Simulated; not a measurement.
# RbO3V, PBEsol with spin-orbit coupling: a self-consistent calculation at fixed positions

Program: an electronic-structure code (development build), plane waves with its own PAW datasets. The cell is a known structure type with other elements put in, at an estimated volume. It was generated, and needn't be a real material.

## Input

Lengths are in Å, energies in eV and positions fractional. Keys for the starting density, mixing and convergence are left out.

```yaml
crystal:
  lattice:
    - [3.933766, 0.0, 0.0]
    - [0.0, 3.933766, 0.0]
    - [0.0, 0.0, 3.933766]
  atoms:
    - { symbol: Rb, position: [0.0, 0.0, 0.0] }
    - { symbol: O, position: [0.5, 0.5, 0.0] }
    - { symbol: O, position: [0.0, 0.5, 0.5] }
    - { symbol: O, position: [0.5, 0.0, 0.5] }
    - { symbol: V, position: [0.5, 0.5, 0.5] }
kpoints:
  mp_grid: { grid: [5, 5, 5], shift: [0.0, 0.0, 0.0] }
magnetization:
  noncollinear: true
  spin_orbit: true
scf:
  occupations: { method: fermi_dirac }
hamiltonian:
  pseudopotentials: { kind: paw_fr }
  xc: pbesol
basis:
  ecutwfc: 420
```

## Result

- Free energy: -7787.8506 eV per cell, -1557.5701 eV per atom (its zero depends on the PAW datasets)
- Energy extrapolated to zero smearing: -7787.8296 eV per cell
- Valence electrons: 40
- k-points at the start of the run: 10
- Spin: spinor wavefunctions, with every site's spin moment under 0.01 μB

Electrons near each atom are the smooth valence density's integral over a sphere (radii in Å: Rb 1.40, O 0.95, V 1.40). The spheres may overlap, only waves up to 11 Å⁻¹ are summed, and the values aren't ionic charges.

| Atom | Electrons |
|---|---|
| Rb 1 | 7.60 |
| O 2 | 5.59 |
| O 3 | 5.59 |
| O 4 | 5.59 |
| V 5 | 12.94 |

Long-wave Fourier components of the smooth valence density, as the integral over the cell of the density times exp(-iG·r), in electrons:

| h k l | d, Å | Re | Im |
|---|---|---|---|
| 0 0 1 | 3.934 | -9.00 | 0.00 |
| 0 1 0 | 3.934 | -9.00 | 0.00 |
| 1 0 0 | 3.934 | -9.00 | 0.00 |
| 0 1 1 | 2.782 | 7.19 | 0.00 |
| 0 1 -1 | 2.782 | 7.19 | 0.00 |
| 1 0 1 | 2.782 | 7.19 | 0.00 |
| 1 0 -1 | 2.782 | 7.19 | 0.00 |
| 1 1 0 | 2.782 | 7.19 | 0.00 |
| 1 -1 0 | 2.782 | 7.19 | 0.00 |
| 1 1 1 | 2.271 | 6.63 | 0.00 |
| 1 1 -1 | 2.271 | 6.63 | 0.00 |
| 1 -1 1 | 2.271 | 6.63 | 0.00 |
| 1 -1 -1 | 2.271 | 6.63 | 0.00 |
| 0 0 2 | 1.967 | 16.0 | 0.00 |

This state isn't known to be the ground state.
